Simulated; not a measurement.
# Mo2Rh6, a composed functional: a self-consistent calculation at fixed positions

Program: an electronic-structure code (development build), plane waves with its own PAW datasets. The cell is a slab in vacuum. It was generated, and needn't be a real material.

## Input

Lengths are in Å, energies in eV and positions fractional. Keys for the starting density, mixing and convergence are left out.

```yaml
crystal:
  lattice:
    - [5.571795, 0.0, 0.0]
    - [0.028235, -4.445366, 0.0]
    - [0.0, 0.0, 21.16612906]
  atoms:
    - { symbol: Mo, position: [0.653687, 0.140031, 0.53146391] }
    - { symbol: Mo, position: [0.142121, 0.775408, 0.58834792] }
    - { symbol: Rh, position: [0.851798, 0.315138, 0.401585] }
    - { symbol: Rh, position: [0.649944, 0.694353, 0.598415] }
    - { symbol: Rh, position: [0.34367, 0.242241, 0.41662978] }
    - { symbol: Rh, position: [0.403601, 0.754613, 0.49114988] }
    - { symbol: Rh, position: [0.145327, 0.335973, 0.5294986] }
    - { symbol: Rh, position: [0.850057, 0.726075, 0.49299641] }
kpoints:
  mp_grid: { grid: [3, 4, 1], shift: [0.0, 0.0, 0.0] }
magnetization:
  spin_polarized: false
scf:
  occupations: { method: fermi_dirac, width: 0.0645 }
  lower_state_search: "off"
hamiltonian:
  pseudopotentials: { kind: paw }
  xc:
    exchange: { pbe: { weight: 1.0, kappa: 1.045, mu: 0.1964 } }
    correlation: lda
efield:
  axis: 3
  dipole_correction: true
basis:
  ecutwfc: 420
```

## Result

- Free energy: -48605.6665 eV per cell, -6075.7083 eV per atom (its zero depends on the PAW datasets)
- Energy extrapolated to zero smearing: -48605.5580 eV per cell
- Valence electrons: 130
- k-points at the start of the run: 7
- Spin: not polarised

Electrons near each atom are the smooth valence density's integral over a sphere (radii in Å: Mo 1.40, Rh 1.40). The spheres may overlap, only waves up to 11 Å⁻¹ are summed, and the values aren't ionic charges.

| Atom | Electrons |
|---|---|
| Mo 1 | 12.84 |
| Mo 2 | 12.65 |
| Rh 3 | 15.88 |
| Rh 4 | 16.32 |
| Rh 5 | 15.97 |
| Rh 6 | 16.56 |
| Rh 7 | 16.52 |
| Rh 8 | 16.64 |

Long-wave Fourier components of the smooth valence density, as its integral over the cell times exp(-iG·r), in electrons:

| h k l | d, Å | Re | Im |
|---|---|---|---|
| 0 0 1 | 21.166 | -117 | 2.98 |
| 0 0 2 | 10.583 | 84.6 | -5.45 |
| 0 0 3 | 7.055 | -44.3 | 7.25 |
| 1 0 0 | 5.572 | -1.86 | 3.92 |
| 1 0 1 | 5.388 | 0.68 | -4.05 |
| 1 0 -1 | 5.388 | 3.00 | -0.91 |
| 0 0 4 | 5.292 | 10.3 | -8.54 |
| 1 0 2 | 4.930 | 0.24 | 0.68 |
| 1 0 -2 | 4.930 | -3.74 | -2.57 |
| 0 1 0 | 4.445 | -9.74 | 4.34 |
| 1 0 3 | 4.373 | -0.73 | 4.64 |
| 1 0 -3 | 4.373 | 3.74 | 3.77 |
| 0 1 1 | 4.351 | -13.2 | -3.82 |
| 0 1 -1 | 4.351 | 29.6 | -5.87 |

This state isn't known to be the ground state.
